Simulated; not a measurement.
# Fe2Na2O4H8, a composed functional: a self-consistent calculation at fixed positions

Program: an electronic-structure code (development build), plane waves with its own PAW datasets. The cell is a known structure type with other elements put in, at an estimated volume. It was generated, and needn't be a real material.

## Input

Lengths are in Å, energies in eV and positions fractional. Keys for the starting density, mixing and convergence are left out.

```yaml
crystal:
  lattice:
    - [5.266513, 0.0, 0.0]
    - [-2.621736, 5.70269, 0.0]
    - [-0.918063, -2.733687, 5.592198]
  atoms:
    - { symbol: Fe, position: [0.13488, 0.877, 0.22314] }
    - { symbol: Fe, position: [0.86512, 0.123, 0.77686] }
    - { symbol: Na, position: [0.81825, 0.64198, 0.48136] }
    - { symbol: Na, position: [0.18175, 0.35802, 0.51864] }
    - { symbol: O, position: [0.38251, 0.51221, 0.2879] }
    - { symbol: O, position: [0.61749, 0.48779, 0.7121] }
    - { symbol: O, position: [0.21524, 0.7204, 0.71123] }
    - { symbol: O, position: [0.78476, 0.2796, 0.28877] }
    - { symbol: H, position: [0.382028, 0.848174, 0.733314] }
    - { symbol: H, position: [0.617972, 0.151826, 0.266686] }
    - { symbol: H, position: [0.210063, 0.74433, 0.852573] }
    - { symbol: H, position: [0.789937, 0.25567, 0.147427] }
    - { symbol: H, position: [0.274529, 0.378016, 0.152909] }
    - { symbol: H, position: [0.725471, 0.621984, 0.847091] }
    - { symbol: H, position: [0.34703, 0.632456, 0.283509] }
    - { symbol: H, position: [0.65297, 0.367544, 0.716491] }
kpoints:
  mp_grid: { grid: [4, 4, 3], shift: [0.0, 0.0, 0.0] }
magnetization:
  spin_polarized: false
scf:
  occupations: { method: tetrahedron }
  lower_state_search: "off"
hamiltonian:
  pseudopotentials: { kind: paw }
  xc:
    exchange: { pbe: { weight: 1.0, kappa: 1.231, mu: 0.2649 } }
    correlation: pbesol
basis:
  ecutwfc: 420
```

## Result

- Free energy: -14414.7135 eV per cell, -900.9196 eV per atom (its zero depends on the PAW datasets)
- Valence electrons: 82
- k-points at the start of the run: 26
- Spin: not polarised

Electrons near each atom are the smooth valence density's integral over a sphere (radii in Å: Fe 1.40, Na 1.40, O 0.95, H 0.66). The spheres may overlap, only waves up to 11 Å⁻¹ are summed, and the values aren't ionic charges.

| Atom | Electrons |
|---|---|
| Fe 1 | 15.11 |
| Fe 2 | 15.11 |
| Na 3 | 8.84 |
| Na 4 | 8.84 |
| O 5 | 6.27 |
| O 6 | 6.27 |
| O 7 | 6.28 |
| O 8 | 6.28 |
| H 9 | 1.41 |
| H 10 | 1.41 |
| H 11 | 1.41 |
| H 12 | 1.41 |
| H 13 | 1.41 |
| H 14 | 1.41 |
| H 15 | 1.41 |
| H 16 | 1.41 |

Long-wave Fourier components of the smooth valence density, as its integral over the cell times exp(-iG·r), in electrons:

| h k l | d, Å | Re | Im |
|---|---|---|---|
| 0 0 1 | 5.592 | -15.1 | 0.00 |
| 0 1 0 | 5.123 | -3.98 | 0.00 |
| 0 1 -1 | 5.037 | 6.74 | 0.00 |
| 1 -1 0 | 4.770 | 0.18 | 0.00 |
| 1 0 0 | 4.512 | 17.1 | 0.00 |
| 1 0 -1 | 4.276 | 13.7 | 0.00 |
| 1 -1 1 | 3.735 | -23.2 | 0.00 |
| 1 -1 -1 | 3.532 | 11.3 | 0.00 |
| 0 1 1 | 3.151 | 21.3 | 0.00 |
| 0 1 -2 | 3.091 | -19.1 | 0.00 |
| 1 1 -1 | 3.080 | 11.7 | 0.00 |
| 1 0 1 | 3.050 | -14.6 | 0.00 |
| 1 -2 1 | 2.987 | -22.4 | 0.00 |
| 1 -2 0 | 2.949 | -34.7 | 0.00 |

This state isn't known to be the ground state.
